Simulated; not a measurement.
# Mn2LuGe2, ωPBEh: a self-consistent calculation at fixed positions

Program: an electronic-structure code (development build), plane waves with its own PAW datasets. The cell is a known structure type with other elements put in, at an estimated volume. It was generated, and needn't be a real material.

## Input

Lengths are in Å, energies in eV and positions fractional. Keys for the starting density, mixing and convergence are left out.

```yaml
crystal:
  lattice:
    - [4.19709417, 0.0, 0.0]
    - [-2.09854759, 3.63479511, 0.0]
    - [0.0, 0.0, 6.67398571]
  atoms:
    - { symbol: Mn, position: [0.3333, 0.6667, 0.6415], spin: 4.5 }
    - { symbol: Mn, position: [0.6667, 0.3333, 0.3585], spin: -4.5 }
    - { symbol: Lu, position: [0.0, 0.0, 0.0] }
    - { symbol: Ge, position: [0.3333, 0.6667, 0.25137] }
    - { symbol: Ge, position: [0.6667, 0.3333, 0.74863] }
kpoints:
  mp_grid: { grid: [3, 3, 2], shift: [0, 0, 0] }
magnetization:
  spin_polarized: true
scf:
  occupations: { method: fermi_dirac, width: 0.1419 }
hamiltonian:
  pseudopotentials: { kind: paw }
  xc: wpbeh
basis:
  ecutwfc: 420
```

## Result

The hybrid ran on the mesh above. Its free energy and density were then corrected to a 5×5×3 mesh, by adding the change that a PBE run showed between the two meshes.

- Free energy: -31113.9561 eV per cell, -6222.7912 eV per atom (its zero depends on the PAW datasets)
- Valence electrons: 83
- k-points at the start of the run: 8
- Spin: collinear
- Total spin moment of the cell: about 0.0 μB

Electrons near each atom are the smooth valence density's integral over a sphere (radii in Å: Mn 1.40, Lu 1.40, Ge 1.40). The spheres may overlap, only waves up to 11 Å⁻¹ are summed, and the values aren't ionic charges. The spin moments are the program's own, from other spheres that don't overlap.

| Atom | Electrons | Spin moment, μB |
|---|---|---|
| Mn 1 | 14.21 | 4.10 |
| Mn 2 | 14.21 | -4.10 |
| Lu 3 | 22.76 | 0.00 |
| Ge 4 | 13.29 | 0.10 |
| Ge 5 | 13.29 | -0.10 |

Long-wave Fourier components of the smooth valence density, as its integral over the cell times exp(-iG·r), in electrons:

| h k l | d, Å | Re | Im |
|---|---|---|---|
| 0 0 1 | 6.674 | 5.23 | 0.00 |
| 1 0 0 | 3.635 | -3.27 | 0.00 |
| 0 1 0 | 3.635 | -3.27 | 0.00 |
| 1 -1 0 | 3.635 | -3.30 | 0.00 |
| 0 0 2 | 3.337 | -6.95 | 0.00 |
| 0 1 1 | 3.192 | 27.6 | 0.00 |
| 0 1 -1 | 3.192 | 21.4 | 0.00 |
| 1 0 1 | 3.192 | 21.4 | 0.00 |
| 1 0 -1 | 3.192 | 27.6 | 0.00 |
| 1 -1 1 | 3.192 | 27.6 | 0.00 |
| 1 -1 -1 | 3.192 | 21.4 | 0.00 |
| 0 1 2 | 2.458 | 40.4 | 0.00 |
| 0 1 -2 | 2.458 | 10.5 | 0.00 |
| 1 0 2 | 2.458 | 10.5 | 0.00 |

This state isn't known to be the ground state.
